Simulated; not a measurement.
# Mn2Sr2S4Br2, a composed functional: a self-consistent calculation at fixed positions

Program: an electronic-structure code (development build), plane waves with its own PAW datasets. The cell is a known structure type with other elements put in, at an estimated volume. It was generated, and needn't be a real material.

## Input

Lengths are in Å, energies in eV and positions fractional. Keys for the starting density, mixing and convergence are left out.

```yaml
crystal:
  lattice:
    - [0.0, 3.909872, 0.0]
    - [6.431505, -1.954936, 0.0]
    - [0.169842, 0.0, -9.7303]
  atoms:
    - { symbol: Mn, position: [0.0, 0.0, 0.5] }
    - { symbol: Sr, position: [0.291, 0.582, 0.8094] }
    - { symbol: Sr, position: [0.709, 0.418, 0.1906] }
    - { symbol: S, position: [0.924, 0.848, 0.757] }
    - { symbol: S, position: [0.076, 0.152, 0.243] }
    - { symbol: Br, position: [0.366, 0.732, 0.4299] }
    - { symbol: Br, position: [0.634, 0.268, 0.5701] }
    - { symbol: S, position: [0.36, 0.72, 0.04884] }
    - { symbol: S, position: [0.64, 0.28, 0.95116] }
    - { symbol: Mn, position: [0.0, 0.0, 0.0] }
kpoints:
  mp_grid: { grid: [5, 3, 2], shift: [0.5, 0.5, 0.0] }
magnetization:
  spin_polarized: false
scf:
  occupations: { method: fermi_dirac }
  lower_state_search: "off"
hamiltonian:
  pseudopotentials: { kind: paw }
  xc:
    exchange: { pbe: { weight: 1.0, kappa: 1.137, mu: 0.1758 } }
    correlation: lda
total_charge: 2
basis:
  ecutwfc: 420
```

## Result

- Free energy: -24217.4678 eV per cell, -2421.7468 eV per atom (its zero depends on the PAW datasets)
- Energy extrapolated to zero smearing: -24217.1539 eV per cell
- Valence electrons: 86
- k-points at the start of the run: 16
- Spin: not polarised

Electrons near each atom are the smooth valence density's integral over a sphere (radii in Å: Mn 1.40, Sr 1.40, S 1.32, Br 1.40). The spheres may overlap, only waves up to 11 Å⁻¹ are summed, and the values aren't ionic charges.

| Atom | Electrons |
|---|---|
| Mn 1 | 13.76 |
| Sr 2 | 8.19 |
| Sr 3 | 8.19 |
| S 4 | 5.21 |
| S 5 | 5.21 |
| Br 6 | 5.92 |
| Br 7 | 5.92 |
| S 8 | 5.20 |
| S 9 | 5.20 |
| Mn 10 | 13.79 |

Long-wave Fourier components of the smooth valence density, as its integral over the cell times exp(-iG·r), in electrons:

| h k l | d, Å | Re | Im |
|---|---|---|---|
| 0 0 1 | 9.730 | 6.09 | 0.00 |
| 0 1 0 | 6.431 | 15.8 | 0.00 |
| 0 1 1 | 5.408 | -12.3 | 0.00 |
| 0 1 -1 | 5.322 | 2.14 | 0.00 |
| 0 0 2 | 4.865 | 19.7 | 0.00 |
| 0 1 2 | 3.913 | 18.2 | 0.00 |
| 0 1 -2 | 3.848 | 31.4 | 0.00 |
| 1 0 0 | 3.741 | 16.4 | 0.00 |
| 1 -1 0 | 3.741 | 16.4 | 0.00 |
| 1 0 1 | 3.498 | 2.57 | 0.00 |
| 1 -1 -1 | 3.498 | 2.57 | 0.00 |
| 1 0 -1 | 3.486 | -3.39 | 0.00 |
| 1 -1 1 | 3.486 | -3.39 | 0.00 |
| 0 0 3 | 3.243 | -8.08 | 0.00 |

This state isn't known to be the ground state.
